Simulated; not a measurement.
# Rb2Al2Si2O8, r2SCAN: a self-consistent calculation at fixed positions

Program: an electronic-structure code (development build), plane waves with its own PAW datasets. The cell is a known structure type with other elements put in, at an estimated volume. It was generated, and needn't be a real material.

## Input

Lengths are in Å, energies in eV and positions fractional. Keys for the starting density, mixing and convergence are left out.

```yaml
crystal:
  lattice:
    - [5.359656, 0.0, 0.0]
    - [-2.679828, 4.641602, 0.0]
    - [0.0, 0.0, 9.027609]
  atoms:
    - { symbol: Rb, position: [0.0, 0.0, 0.2435] }
    - { symbol: Rb, position: [0.0, 0.0, 0.7435] }
    - { symbol: Al, position: [0.33333, 0.66667, 0.0486] }
    - { symbol: Al, position: [0.66666, 0.33333, 0.5486] }
    - { symbol: Si, position: [0.33333, 0.66667, 0.43] }
    - { symbol: Si, position: [0.66666, 0.33333, 0.93] }
    - { symbol: O, position: [0.3831, 0.9864, 0.4895] }
    - { symbol: O, position: [0.3967, 0.3831, 0.9895] }
    - { symbol: O, position: [0.0136, 0.3967, 0.4895] }
    - { symbol: O, position: [0.6169, 0.0136, 0.9895] }
    - { symbol: O, position: [0.6033, 0.6169, 0.4895] }
    - { symbol: O, position: [0.9864, 0.6033, 0.9895] }
    - { symbol: O, position: [0.33333, 0.66667, 0.25] }
    - { symbol: O, position: [0.66666, 0.33333, 0.75] }
kpoints:
  mp_grid: { grid: [4, 4, 2], shift: [0.0, 0.0, 0.5] }
magnetization:
  spin_polarized: false
scf:
  occupations: { method: fermi_dirac }
  lower_state_search: "off"
hamiltonian:
  pseudopotentials: { kind: paw }
  xc: r2scan
basis:
  ecutwfc: 500
```

## Result

- Free energy: -13484.4365 eV per cell, -963.1740 eV per atom (its zero depends on the PAW datasets)
- Energy extrapolated to zero smearing: -13484.4365 eV per cell
- Valence electrons: 80
- k-points at the start of the run: 4
- Spin: not polarised

Electrons near each atom are the smooth valence density's integral over a sphere (radii in Å: Rb 1.40, Al 1.40, Si 1.40, O 0.95). The spheres may overlap, only waves up to 11 Å⁻¹ are summed, and the values aren't ionic charges.

| Atom | Electrons |
|---|---|
| Rb 1 | 7.47 |
| Rb 2 | 7.47 |
| Al 3 | 3.82 |
| Al 4 | 3.82 |
| Si 5 | 6.51 |
| Si 6 | 6.51 |
| O 7 | 5.87 |
| O 8 | 5.87 |
| O 9 | 5.87 |
| O 10 | 5.87 |
| O 11 | 5.87 |
| O 12 | 5.87 |
| O 13 | 5.91 |
| O 14 | 5.91 |

Long-wave Fourier components of the smooth valence density, as its integral over the cell times exp(-iG·r), in electrons:

| h k l | d, Å | Re | Im |
|---|---|---|---|
| 1 0 0 | 4.642 | -2.26 | 0.00 |
| 1 -1 0 | 4.642 | -2.26 | 0.00 |
| 0 1 0 | 4.642 | -2.26 | 0.00 |
| 0 0 2 | 4.514 | 13.8 | 4.93 |
| 1 0 1 | 4.128 | -11.2 | 2.60 |
| 1 0 -1 | 4.128 | 11.2 | 2.60 |
| 1 -1 1 | 4.128 | 11.2 | -2.60 |
| 1 -1 -1 | 4.128 | -11.2 | -2.60 |
| 0 1 1 | 4.128 | 11.2 | -2.60 |
| 0 1 -1 | 4.128 | -11.2 | -2.60 |
| 0 1 2 | 3.236 | -10.5 | -1.93 |
| 0 1 -2 | 3.236 | -10.5 | 1.93 |
| 1 0 2 | 3.236 | -10.5 | -1.93 |
| 1 0 -2 | 3.236 | -10.5 | 1.93 |

This state isn't known to be the ground state.
